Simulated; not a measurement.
# Rh3In3Gd3, r2SCAN +U: a self-consistent calculation at fixed positions

Program: an electronic-structure code (development build), plane waves with its own PAW datasets. The cell is strained, with displaced atoms. It was generated, and needn't be a real material.

## Input

Lengths are in Å, energies in eV and positions fractional. Keys for the starting density, mixing and convergence are left out.

```yaml
crystal:
  lattice:
    - [7.256997, -0.186986, 0.139187]
    - [-3.790433, 6.437344, -0.179046]
    - [0.073065, -0.066344, 3.907845]
  atoms:
    - { symbol: Rh, position: [0.326522, 0.676235, 0.015921], spin: 1.0 }
    - { symbol: Rh, position: [0.698287, 0.349165, 0.972182], spin: 1.0 }
    - { symbol: Rh, position: [0.001358, 0.003983, 0.523445], spin: 1.0 }
    - { symbol: In, position: [0.187433, 0.951576, 0.020995], spin: 0.0 }
    - { symbol: In, position: [0.770711, 0.743005, 0.03198], spin: 0.0 }
    - { symbol: In, position: [0.012589, 0.282022, 0.971702], spin: 0.0 }
    - { symbol: Gd, position: [0.595478, 0.998, 0.55105], spin: 7.0 }
    - { symbol: Gd, position: [0.394003, 0.418591, 0.503136], spin: 7.0 }
    - { symbol: Gd, position: [0.014906, 0.581786, 0.502492], spin: 7.0 }
kpoints:
  mp_grid: { grid: [3, 3, 5], shift: [0.0, 0.5, 0.5] }
magnetization:
  spin_polarized: true
scf:
  occupations: { method: fermi_dirac }
hamiltonian:
  pseudopotentials: { kind: paw }
  xc: r2scan
  hubbard:
    projectors: all-electron-ortho-atomic
    sites:
      - { species: Gd, l: f, u_eff: 2.45 }
      - { species: Rh, l: d, u_eff: 3.94 }
basis:
  ecutwfc: 500
```

## Result

- Free energy: -64117.5148 eV per cell, -7124.1683 eV per atom (its zero depends on the PAW datasets)
- Energy extrapolated to zero smearing: -64117.4420 eV per cell
- Valence electrons: 144
- k-points at the start of the run: 23
- Spin: collinear
- Total spin moment of the cell: about 21.9 μB

Electrons near each atom are the smooth valence density's integral over a sphere (radii in Å: Rh 1.40, In 1.40, Gd 1.40). The spheres may overlap, only waves up to 11 Å⁻¹ are summed, and the values aren't ionic charges. The spin moments are the program's own, from other spheres that don't overlap.

| Atom | Electrons | Spin moment, μB |
|---|---|---|
| Rh 1 | 16.67 | -0.11 |
| Rh 2 | 16.57 | -0.07 |
| Rh 3 | 16.76 | 0.00 |
| In 4 | 11.86 | 0.00 |
| In 5 | 11.80 | 0.00 |
| In 6 | 11.87 | 0.01 |
| Gd 7 | 15.73 | 7.09 |
| Gd 8 | 15.73 | 7.12 |
| Gd 9 | 15.93 | 7.06 |

Long-wave Fourier components of the smooth valence density, as the integral over the cell of the density times exp(-iG·r), in electrons:

| h k l | d, Å | Re | Im |
|---|---|---|---|
| 1 -1 0 | 6.431 | -3.42 | 3.20 |
| 0 1 0 | 6.335 | -4.01 | 4.71 |
| 1 0 0 | 6.158 | 10.8 | -1.57 |
| 0 0 1 | 3.904 | 3.05 | 5.89 |
| 1 -2 0 | 3.731 | 11.4 | 3.49 |
| 2 -1 0 | 3.623 | 15.8 | -12.5 |
| 1 1 0 | 3.571 | 15.9 | 5.76 |
| 1 -1 1 | 3.412 | -12.1 | -8.56 |
| 0 1 -1 | 3.373 | -15.2 | 0.77 |
| 1 0 1 | 3.320 | -6.20 | 2.03 |
| 0 1 1 | 3.276 | -2.77 | 6.69 |
| 1 0 -1 | 3.275 | 1.91 | 2.95 |
| 1 -1 -1 | 3.267 | -7.44 | -1.33 |
| 2 -2 0 | 3.216 | 17.6 | -4.47 |

This state isn't known to be the ground state.
